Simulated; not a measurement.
# Cu4Y, a composed functional: a self-consistent calculation at fixed positions

Program: an electronic-structure code (development build), plane waves with its own PAW datasets. The cell is a crystal's, with a point defect. It was generated, and needn't be a real material.

## Input

Lengths are in Å, energies in eV and positions fractional. Keys for the starting density, mixing and convergence are left out.

```yaml
crystal:
  lattice:
    - [2.425675, 4.219902, -0.0119]
    - [-2.525356, 4.277453, 0.011551]
    - [-0.019372, -0.000166, 4.107993]
  atoms:
    - { symbol: Cu, position: [0.295076, 0.371294, 0.000283], spin: 1.0 }
    - { symbol: Cu, position: [0.636006, 0.690478, 0.973803], spin: 1.0 }
    - { symbol: Cu, position: [0.497795, 0.042044, 0.528087], spin: 1.0 }
    - { symbol: Cu, position: [0.963218, 0.542557, 0.507547], spin: 1.0 }
    - { symbol: "Y", position: [0.970771, 0.073997, 0.958654] }
kpoints:
  mp_grid: { grid: [3, 3, 3], shift: [0, 0, 0] }
magnetization:
  spin_polarized: true
scf:
  occupations: { method: fermi_dirac }
hamiltonian:
  pseudopotentials: { kind: paw }
  xc:
    exchange: pbe
    correlation: pbe
    exx: { coeff: 0.227, omega: 0.213 }
basis:
  ecutwfc: 420
```

## Result

The hybrid ran on the mesh above. Its free energy and density were then corrected to a 4×4×5 mesh, by adding the change that a PBE run showed between the two meshes.

- Free energy: -30347.4523 eV per cell, -6069.4905 eV per atom (its zero depends on the PAW datasets)
- Valence electrons: 87
- k-points at the start of the run: 14
- Spin: collinear
- Total spin moment of the cell: about 0.5 μB

Electrons near each atom are the smooth valence density's integral over a sphere (radii in Å: Cu 1.40, Y 1.40). The spheres may overlap, only waves up to 11 Å⁻¹ are summed, and the values aren't ionic charges. The spin moments are the program's own, from other spheres that don't overlap.

| Atom | Electrons | Spin moment, μB |
|---|---|---|
| Cu 1 | 18.69 | 0.03 |
| Cu 2 | 18.66 | 0.03 |
| Cu 3 | 18.66 | 0.03 |
| Cu 4 | 18.71 | 0.03 |
| Y 5 | 8.83 | 0.08 |

Long-wave Fourier components of the smooth valence density, as the integral over the cell of the density times exp(-iG·r), in electrons:

| h k l | d, Å | Re | Im |
|---|---|---|---|
| 0 1 0 | 4.321 | -11.1 | 0.23 |
| 1 1 0 | 4.248 | -41.6 | 2.32 |
| 1 0 0 | 4.234 | -8.92 | 1.45 |
| 0 0 1 | 4.108 | 6.83 | 8.14 |
| 0 1 1 | 2.989 | -11.8 | 2.61 |
| 0 1 -1 | 2.965 | -9.40 | -1.67 |
| 1 0 -1 | 2.961 | -6.16 | -3.20 |
| 1 1 -1 | 2.953 | 17.3 | -2.55 |
| 1 1 1 | 2.953 | 20.9 | -8.58 |
| 1 0 1 | 2.936 | -10.5 | -7.47 |
| 1 2 0 | 2.483 | 30.0 | -4.61 |
| 1 -1 0 | 2.475 | 3.12 | 3.04 |
| 2 1 0 | 2.434 | 29.1 | 0.19 |
| 0 2 0 | 2.160 | 13.4 | -11.0 |

This state isn't known to be the ground state. The atoms' spin moments are those before the correction to the finer mesh.
